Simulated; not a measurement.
# Sb4Na4F24, r2SCAN: a self-consistent calculation at fixed positions

Program: an electronic-structure code (development build), plane waves with its own PAW datasets. The cell is disordered. It was generated, and needn't be a real material.

## Input

Lengths are in Å, energies in eV and positions fractional. Keys for the starting density, mixing and convergence are left out.

```yaml
crystal:
  lattice:
    - [7.461341, -1.406686, 0.344826]
    - [-2.461184, 7.219558, -0.237468]
    - [0.198569, -0.091968, 10.259688]
  atoms:
    - { symbol: Sb, position: [0.15036, 0.167926, 0.860509] }
    - { symbol: Sb, position: [0.341694, 0.596903, 0.551361] }
    - { symbol: Sb, position: [0.04965, 0.328232, 0.141619] }
    - { symbol: Sb, position: [0.42559, 0.784013, 0.098107] }
    - { symbol: Na, position: [0.615537, 0.148209, 0.341917] }
    - { symbol: Na, position: [0.835303, 0.416662, 0.646779] }
    - { symbol: Na, position: [0.955373, 0.709866, 0.024526] }
    - { symbol: Na, position: [0.160132, 0.947165, 0.559848] }
    - { symbol: F, position: [0.864923, 0.781243, 0.771472] }
    - { symbol: F, position: [0.784874, 0.954437, 0.971937] }
    - { symbol: F, position: [0.974191, 0.650968, 0.295366] }
    - { symbol: F, position: [0.403319, 0.443923, 0.020337] }
    - { symbol: F, position: [0.611754, 0.573874, 0.202177] }
    - { symbol: F, position: [0.533412, 0.714624, 0.856016] }
    - { symbol: F, position: [0.824557, 0.064725, 0.530085] }
    - { symbol: F, position: [0.402665, 0.278382, 0.187669] }
    - { symbol: F, position: [0.269783, 0.248823, 0.368909] }
    - { symbol: F, position: [0.601997, 0.502003, 0.428639] }
    - { symbol: F, position: [0.635703, 0.013876, 0.840627] }
    - { symbol: F, position: [0.591191, 0.335799, 0.010721] }
    - { symbol: F, position: [0.275392, 0.744243, 0.342158] }
    - { symbol: F, position: [0.514698, 0.202206, 0.833782] }
    - { symbol: F, position: [0.619701, 0.50259, 0.854977] }
    - { symbol: F, position: [0.724636, 0.795438, 0.614703] }
    - { symbol: F, position: [0.428843, 0.348986, 0.669333] }
    - { symbol: F, position: [0.561369, 0.963765, 0.651576] }
    - { symbol: F, position: [0.026948, 0.289106, 0.406021] }
    - { symbol: F, position: [0.174481, 0.523287, 0.907729] }
    - { symbol: F, position: [0.351415, 0.522991, 0.297732] }
    - { symbol: F, position: [0.708171, 0.822703, 0.318494] }
    - { symbol: F, position: [0.340099, 0.91464, 0.889174] }
    - { symbol: F, position: [0.69754, 0.152182, 0.03581] }
kpoints:
  mp_grid: { grid: [3, 3, 2], shift: [0.0, 0.5, 0.0] }
magnetization:
  spin_polarized: false
scf:
  occupations: { method: fermi_dirac }
  lower_state_search: "off"
hamiltonian:
  pseudopotentials: { kind: paw }
  xc: r2scan
basis:
  ecutwfc: 500
```

## Result

- Free energy: -51335.0893 eV per cell, -1604.2215 eV per atom (its zero depends on the PAW datasets)
- Energy extrapolated to zero smearing: -51334.6046 eV per cell
- Valence electrons: 264
- k-points at the start of the run: 10
- Spin: not polarised

Electrons near each atom are the smooth valence density's integral over a sphere (radii in Å: Sb 1.40, Na 1.40, F 0.96). The spheres may overlap, only waves up to 11 Å⁻¹ are summed, and the values aren't ionic charges.

| Atom | Electrons |
|---|---|
| Sb 1 | 12.40 |
| Sb 2 | 12.31 |
| Sb 3 | 12.48 |
| Sb 4 | 12.35 |
| Na 5 | 8.06 |
| Na 6 | 8.04 |
| Na 7 | 8.08 |
| Na 8 | 8.04 |
| F 9 | 6.54 |
| F 10 | 6.58 |
| F 11 | 6.52 |
| F 12 | 6.58 |
| F 13 | 6.44 |
| F 14 | 6.47 |
| F 15 | 6.47 |
| F 16 | 6.47 |
| F 17 | 6.50 |
| F 18 | 6.52 |
| F 19 | 6.44 |
| F 20 | 6.45 |
| F 21 | 6.59 |
| F 22 | 6.49 |
| F 23 | 6.45 |
| F 24 | 6.48 |
| F 25 | 6.58 |
| F 26 | 6.53 |
| F 27 | 6.54 |
| F 28 | 6.60 |
| F 29 | 6.56 |
| F 30 | 6.47 |
| F 31 | 6.56 |
| F 32 | 6.55 |

Long-wave Fourier components of the smooth valence density, as its integral over the cell times exp(-iG·r), in electrons:

| h k l | d, Å | Re | Im |
|---|---|---|---|
| 0 0 1 | 10.238 | 19.4 | 1.01 |
| 0 1 0 | 6.638 | -15.2 | -1.17 |
| 1 0 0 | 6.604 | -39.5 | -0.57 |
| 1 -1 0 | 6.566 | 17.0 | 28.1 |
| 1 -1 1 | 5.698 | 7.73 | 2.53 |
| 1 0 1 | 5.681 | -21.2 | -4.00 |
| 0 1 -1 | 5.609 | 3.97 | -29.7 |
| 0 1 1 | 5.531 | -1.51 | 17.7 |
| 1 0 -1 | 5.428 | 4.08 | 6.16 |
| 1 -1 -1 | 5.372 | -15.8 | -9.13 |
| 0 0 2 | 5.119 | 9.11 | 16.2 |
| 1 -1 2 | 4.170 | -0.70 | 22.2 |
| 1 0 2 | 4.148 | 14.2 | -6.65 |
| 0 1 -2 | 4.084 | -0.93 | -8.95 |

This state isn't known to be the ground state.
